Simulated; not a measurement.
# MgCu, r2SCAN: a self-consistent calculation at fixed positions

Program: an electronic-structure code (development build), plane waves with its own PAW datasets. The cell is a crystal's, with a point defect. It was generated, and needn't be a real material.

## Input

Lengths are in Å, energies in eV and positions fractional. Keys for the starting density, mixing and convergence are left out.

```yaml
crystal:
  lattice:
    - [-0.00593, 3.153396, 3.167047]
    - [3.162667, 0.123292, 3.037824]
    - [3.126938, 2.988444, 0.159022]
  atoms:
    - { symbol: Mg, position: [0.496754, 0.485538, 0.512341] }
    - { symbol: Cu, position: [0.23673, 0.24304, 0.268175] }
kpoints:
  mp_grid: { grid: [5, 5, 5], shift: [0.0, 0.0, 0.0] }
magnetization:
  spin_polarized: false
scf:
  occupations: { method: tetrahedron }
  lower_state_search: "off"
hamiltonian:
  pseudopotentials: { kind: paw }
  xc: r2scan
basis:
  ecutwfc: 500
```

## Result

- Free energy: -8555.8813 eV per cell, -4277.9407 eV per atom (its zero depends on the PAW datasets)
- Valence electrons: 29
- k-points at the start of the run: 63
- Spin: not polarised

Electrons near each atom are the smooth valence density's integral over a sphere (radii in Å: Mg 1.40, Cu 1.40). The spheres may overlap, only waves up to 11 Å⁻¹ are summed, and the values aren't ionic charges.

| Atom | Electrons |
|---|---|
| Mg 1 | 8.82 |
| Cu 2 | 18.28 |

Long-wave Fourier components of the smooth valence density, as its integral over the cell times exp(-iG·r), in electrons:

| h k l | d, Å | Re | Im |
|---|---|---|---|
| 1 0 0 | 3.649 | -6.30 | -15.9 |
| 1 1 1 | 3.639 | -7.80 | 15.5 |
| 0 1 0 | 3.439 | -6.71 | -16.1 |
| 0 0 1 | 3.387 | -9.08 | -14.7 |
| 0 1 1 | 3.147 | -7.66 | 1.10 |
| 1 1 0 | 3.012 | -7.47 | -1.06 |
| 1 0 1 | 2.999 | -7.53 | 0.04 |
| 2 1 1 | 2.235 | 18.5 | 1.52 |
| 1 2 1 | 2.188 | 18.2 | 1.46 |
| 1 -1 0 | 2.187 | 18.3 | 0.05 |
| 1 0 -1 | 2.165 | 17.9 | 2.96 |
| 1 1 2 | 2.156 | 18.1 | -1.48 |
| 0 1 -1 | 2.031 | 17.2 | 2.80 |
| 1 -1 -1 | 1.901 | -7.25 | 10.8 |

This state isn't known to be the ground state.
